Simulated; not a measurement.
# S8Cu4Ni2Ge2, a composed functional: a self-consistent calculation at fixed positions

Program: an electronic-structure code (development build), plane waves with its own PAW datasets. The cell is a known structure type with other elements put in, at an estimated volume. It was generated, and needn't be a real material.

## Input

Lengths are in Å, energies in eV and positions fractional. Keys for the starting density, mixing and convergence are left out.

```yaml
crystal:
  lattice:
    - [7.44791537, 0.0, 0.0]
    - [0.0, 6.34699438, 0.0]
    - [0.0, 0.0, 6.09911789]
  atoms:
    - { symbol: S, position: [0.226, 0.344, 0.359] }
    - { symbol: S, position: [0.274, 0.656, 0.859] }
    - { symbol: S, position: [0.774, 0.344, 0.359] }
    - { symbol: S, position: [0.726, 0.656, 0.859] }
    - { symbol: S, position: [0.0, 0.199, 0.838] }
    - { symbol: S, position: [0.5, 0.801, 0.338] }
    - { symbol: Cu, position: [0.252, 0.324, 0.0] }
    - { symbol: Cu, position: [0.248, 0.676, 0.5] }
    - { symbol: Cu, position: [0.748, 0.324, 0.0] }
    - { symbol: Cu, position: [0.752, 0.676, 0.5] }
    - { symbol: S, position: [0.0, 0.851, 0.394] }
    - { symbol: S, position: [0.5, 0.149, 0.894] }
    - { symbol: Ni, position: [0.0, 0.848, 0.995] }
    - { symbol: Ni, position: [0.5, 0.152, 0.495] }
    - { symbol: Ge, position: [0.0, 0.179, 0.49] }
    - { symbol: Ge, position: [0.5, 0.821, 0.99] }
kpoints:
  mp_grid: { grid: [3, 3, 3], shift: [0.0, 0.5, 0.0] }
magnetization:
  spin_polarized: false
scf:
  occupations: { method: cold, width: 0.0855 }
  lower_state_search: "off"
hamiltonian:
  pseudopotentials: { kind: paw }
  xc:
    exchange: { pbe: { weight: 1.0, kappa: 0.63, mu: 0.1559 } }
    correlation: lda
basis:
  ecutwfc: 420
```

## Result

- Free energy: -54037.2722 eV per cell, -3377.3295 eV per atom (its zero depends on the PAW datasets)
- Energy extrapolated to zero smearing: -54037.2708 eV per cell
- Valence electrons: 188
- k-points at the start of the run: 8
- Spin: not polarised

Electrons near each atom are the smooth valence density's integral over a sphere (radii in Å: S 1.32, Cu 1.40, Ni 1.38, Ge 1.40). The spheres may overlap, only waves up to 11 Å⁻¹ are summed, and the values aren't ionic charges.

| Atom | Electrons |
|---|---|
| S 1 | 5.60 |
| S 2 | 5.60 |
| S 3 | 5.60 |
| S 4 | 5.60 |
| S 5 | 5.60 |
| S 6 | 5.60 |
| Cu 7 | 18.96 |
| Cu 8 | 18.96 |
| Cu 9 | 18.96 |
| Cu 10 | 18.96 |
| S 11 | 5.57 |
| S 12 | 5.57 |
| Ni 13 | 17.31 |
| Ni 14 | 17.31 |
| Ge 15 | 13.81 |
| Ge 16 | 13.81 |

Long-wave Fourier components of the smooth valence density, as its integral over the cell times exp(-iG·r), in electrons:

| h k l | d, Å | Re | Im |
|---|---|---|---|
| 0 1 0 | 6.347 | -3.67 | 0.00 |
| 1 1 0 | 4.831 | 0.00 | 2.22 |
| 1 -1 0 | 4.831 | 0.00 | -2.22 |
| 1 0 1 | 4.719 | 3.77 | -0.47 |
| 1 0 -1 | 4.719 | 3.77 | 0.47 |
| 0 1 1 | 4.398 | -1.92 | -14.0 |
| 0 1 -1 | 4.398 | 1.92 | -14.0 |
| 1 1 1 | 3.787 | 6.93 | 0.24 |
| 1 1 -1 | 3.787 | 6.93 | -0.24 |
| 1 -1 1 | 3.787 | 6.93 | 0.24 |
| 1 -1 -1 | 3.787 | 6.93 | -0.24 |
| 2 0 0 | 3.724 | -11.7 | 0.00 |
| 2 1 0 | 3.212 | 63.3 | 0.00 |
| 2 -1 0 | 3.212 | 63.3 | 0.00 |

This state isn't known to be the ground state.
